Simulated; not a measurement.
# F6BeK2Cr, PBE: a self-consistent calculation at fixed positions

Program: an electronic-structure code (development build), plane waves with its own PAW datasets. The cell is a crystal's, with a point defect. It was generated, and needn't be a real material.

## Input

Lengths are in Å, energies in eV and positions fractional. Keys for the starting density, mixing and convergence are left out.

```yaml
crystal:
  lattice:
    - [-0.395377, 5.930438, 0.003696]
    - [2.788674, 2.962528, 4.367604]
    - [2.776193, 2.956282, -4.355428]
  atoms:
    - { symbol: F, position: [0.940247, 0.213454, 0.210765] }
    - { symbol: F, position: [0.014991, 0.781101, 0.747128] }
    - { symbol: F, position: [0.523306, 0.224987, 0.758735] }
    - { symbol: F, position: [0.452041, 0.818824, 0.263479] }
    - { symbol: F, position: [0.463016, 0.284945, 0.289762] }
    - { symbol: F, position: [0.514635, 0.766764, 0.73113] }
    - { symbol: Be, position: [0.492892, 0.495637, 0.495735] }
    - { symbol: K, position: [0.99397, 0.278544, 0.732222] }
    - { symbol: K, position: [0.077902, 0.687538, 0.201468] }
    - { symbol: Cr, position: [0.559903, 0.954898, 0.991593] }
kpoints:
  mp_grid: { grid: [4, 4, 4], shift: [0.0, 0.0, 0.5] }
magnetization:
  spin_polarized: false
scf:
  occupations: { method: fermi_dirac }
  lower_state_search: "off"
hamiltonian:
  pseudopotentials: { kind: paw }
  xc: pbe
basis:
  ecutwfc: 420
```

## Result

- Free energy: -11401.2760 eV per cell, -1140.1276 eV per atom (its zero depends on the PAW datasets)
- Energy extrapolated to zero smearing: -11401.0840 eV per cell
- Valence electrons: 76
- k-points at the start of the run: 32
- Spin: not polarised

Electrons near each atom are the smooth valence density's integral over a sphere (radii in Å: F 0.96, Be 1.31, K 1.40, Cr 1.40). The spheres may overlap, only waves up to 11 Å⁻¹ are summed, and the values aren't ionic charges.

| Atom | Electrons |
|---|---|
| F 1 | 6.65 |
| F 2 | 6.68 |
| F 3 | 6.66 |
| F 4 | 6.72 |
| F 5 | 6.69 |
| F 6 | 6.67 |
| Be 7 | 1.39 |
| K 8 | 7.82 |
| K 9 | 7.82 |
| Cr 10 | 13.48 |

Long-wave Fourier components of the smooth valence density, as its integral over the cell times exp(-iG·r), in electrons:

| h k l | d, Å | Re | Im |
|---|---|---|---|
| 0 1 0 | 4.920 | 12.2 | 2.32 |
| 1 1 0 | 4.907 | -7.67 | 2.25 |
| 0 0 1 | 4.907 | 10.9 | 1.23 |
| 1 0 1 | 4.901 | -10.5 | 4.87 |
| 0 1 -1 | 4.362 | 11.7 | 2.03 |
| 1 0 0 | 4.350 | -11.4 | 1.21 |
| 1 1 1 | 4.062 | -9.18 | -1.96 |
| 1 -1 1 | 3.082 | -7.80 | 8.97 |
| 1 1 -1 | 3.078 | -8.47 | 5.39 |
| 1 2 0 | 2.977 | -6.79 | -8.04 |
| 0 1 1 | 2.973 | 7.39 | 4.77 |
| 1 0 2 | 2.968 | -6.61 | -4.65 |
| 2 1 1 | 2.965 | 11.6 | -7.94 |
| 0 2 -1 | 2.615 | 9.50 | 4.84 |

This state isn't known to be the ground state.
